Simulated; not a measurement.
# WSr2O6Co, revPBE +U: a self-consistent calculation at fixed positions

Program: an electronic-structure code (development build), plane waves with its own PAW datasets. The cell is strained, with displaced atoms. It was generated, and needn't be a real material.

## Input

Lengths are in Å, energies in eV and positions fractional. Keys for the starting density, mixing and convergence are left out.

```yaml
crystal:
  lattice:
    - [0.032959, 4.093539, 4.257789]
    - [4.156053, 0.184617, 4.106132]
    - [4.212451, 3.99828, 0.128218]
  symmetry: { detect: false, time_reversal: true }
  atoms:
    - { symbol: W, position: [0.999756, 0.99661, 0.97867], spin: 1.0 }
    - { symbol: Sr, position: [0.234485, 0.252862, 0.239462] }
    - { symbol: Sr, position: [0.739104, 0.760199, 0.777199] }
    - { symbol: O, position: [0.753087, 0.271952, 0.223957] }
    - { symbol: O, position: [0.259541, 0.740901, 0.258566] }
    - { symbol: O, position: [0.226093, 0.796335, 0.74578] }
    - { symbol: O, position: [0.770069, 0.253606, 0.742842] }
    - { symbol: O, position: [0.262698, 0.23454, 0.726905] }
    - { symbol: O, position: [0.735702, 0.759998, 0.23372] }
    - { symbol: Co, position: [0.486493, 0.535241, 0.479682], spin: 3.0 }
kpoints:
  mp_grid: { grid: [4, 4, 4], shift: [0.0, 0.0, 0.5] }
magnetization:
  spin_polarized: true
scf:
  occupations: { method: fermi_dirac, width: 0.0558 }
  lower_state_search: "off"
hamiltonian:
  pseudopotentials: { kind: paw }
  xc: revpbe
  hubbard:
    projectors: all-electron-ortho-atomic
    sites: [{ l: d, u_eff: 1.45, site: 9 }]
basis:
  ecutwfc: 420
```

## Result

- Free energy: -26039.6397 eV per cell, -2603.9640 eV per atom (its zero depends on the PAW datasets)
- Energy extrapolated to zero smearing: -26039.6394 eV per cell
- Valence electrons: 87
- k-points at the start of the run: 32
- Spin: collinear
- Total spin moment of the cell: about 3.0 μB

Electrons near each atom are the smooth valence density's integral over a sphere (radii in Å: W 1.40, Sr 1.40, O 0.95, Co 1.39). The spheres may overlap, only waves up to 11 Å⁻¹ are summed, and the values aren't ionic charges. The spin moments are the program's own, from other spheres that don't overlap.

| Atom | Electrons | Spin moment, μB |
|---|---|---|
| W 1 | 13.10 | 0.01 |
| Sr 2 | 7.98 | 0.00 |
| Sr 3 | 8.00 | 0.00 |
| O 4 | 5.63 | 0.05 |
| O 5 | 5.72 | 0.10 |
| O 6 | 5.80 | 0.03 |
| O 7 | 5.76 | 0.03 |
| O 8 | 5.65 | 0.05 |
| O 9 | 5.69 | 0.06 |
| Co 10 | 16.91 | 2.35 |

Eigenvalues of the Hubbard occupation matrices (spin up; spin down):

- Co 10 3d: 0.98 0.98 0.99 0.99 0.99; 0.12 0.14 0.20 0.94 0.96

Long-wave Fourier components of the smooth valence density, as its integral over the cell times exp(-iG·r), in electrons:

| h k l | d, Å | Re | Im |
|---|---|---|---|
| 1 1 1 | 4.843 | -5.61 | 1.52 |
| 1 0 0 | 4.790 | -3.82 | -1.15 |
| 0 0 1 | 4.637 | -2.87 | -0.67 |
| 0 1 0 | 4.552 | -2.62 | 3.13 |
| 0 1 1 | 4.167 | 21.5 | 4.18 |
| 1 1 0 | 4.110 | 21.1 | -4.84 |
| 1 0 1 | 3.946 | 20.8 | 7.82 |
| 2 1 1 | 2.951 | 19.4 | 3.01 |
| 1 0 -1 | 2.936 | 19.3 | 0.31 |
| 1 2 1 | 2.916 | 19.0 | -1.70 |
| 1 1 2 | 2.898 | 18.2 | 5.65 |
| 1 -1 0 | 2.834 | 18.4 | 3.09 |
| 0 1 -1 | 2.753 | 17.0 | -6.62 |
| 1 2 2 | 2.525 | -4.24 | 3.34 |

This state isn't known to be the ground state.
